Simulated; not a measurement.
# In2O2TeSb, PBE: a self-consistent calculation at fixed positions

Program: an electronic-structure code (development build), plane waves with its own PAW datasets. The cell is a crystal's, with a point defect. It was generated, and needn't be a real material.

## Input

Lengths are in Å, energies in eV and positions fractional. Keys for the starting density, mixing and convergence are left out.

```yaml
crystal:
  lattice:
    - [0.171782, 4.222836, -0.041271]
    - [4.104421, 0.171782, 0.09329]
    - [1.990239, 2.262723, -6.72085]
  atoms:
    - { symbol: In, position: [0.345076, 0.340539, 0.312438] }
    - { symbol: In, position: [0.652465, 0.660896, 0.684548] }
    - { symbol: O, position: [0.232502, 0.739074, 0.499585] }
    - { symbol: O, position: [0.762907, 0.258433, 0.502519] }
    - { symbol: Te, position: [0.007554, 0.992961, 0.008615] }
    - { symbol: Sb, position: [0.840666, 0.602016, 0.329235] }
kpoints:
  mp_grid: { grid: [5, 5, 3], shift: [0.0, 0.5, 0.0] }
magnetization:
  spin_polarized: false
scf:
  occupations: { method: fermi_dirac }
  lower_state_search: "off"
hamiltonian:
  pseudopotentials: { kind: paw }
  xc: pbe
basis:
  ecutwfc: 420
```

## Result

- Free energy: -25783.5296 eV per cell, -4297.2549 eV per atom (its zero depends on the PAW datasets)
- Energy extrapolated to zero smearing: -25783.4821 eV per cell
- Valence electrons: 69
- k-points at the start of the run: 38
- Spin: not polarised

Electrons near each atom are the smooth valence density's integral over a sphere (radii in Å: In 1.40, O 0.95, Te 1.40, Sb 1.40). The spheres may overlap, only waves up to 11 Å⁻¹ are summed, and the values aren't ionic charges.

| Atom | Electrons |
|---|---|
| In 1 | 11.86 |
| In 2 | 11.45 |
| O 3 | 5.56 |
| O 4 | 6.04 |
| Te 5 | 14.21 |
| Sb 6 | 14.91 |

Long-wave Fourier components of the smooth valence density, as its integral over the cell times exp(-iG·r), in electrons:

| h k l | d, Å | Re | Im |
|---|---|---|---|
| 0 0 1 | 6.740 | -12.4 | -12.3 |
| 1 0 1 | 4.045 | 5.71 | -10.9 |
| 1 0 0 | 3.994 | 7.75 | 8.43 |
| 0 1 0 | 3.966 | -7.62 | 7.06 |
| 0 1 1 | 3.866 | 11.2 | 4.20 |
| 0 0 2 | 3.370 | 3.01 | 6.57 |
| 1 0 2 | 3.107 | 16.8 | -1.15 |
| 0 1 -1 | 3.097 | 24.0 | -8.29 |
| 1 1 1 | 3.064 | 17.1 | 8.42 |
| 1 0 -1 | 3.039 | 14.7 | 0.71 |
| 0 1 2 | 2.958 | 22.6 | -9.16 |
| 1 -1 0 | 2.820 | 15.1 | -9.02 |
| 1 1 0 | 2.809 | 3.98 | -2.71 |
| 1 1 2 | 2.771 | 18.2 | -5.96 |

This state isn't known to be the ground state.
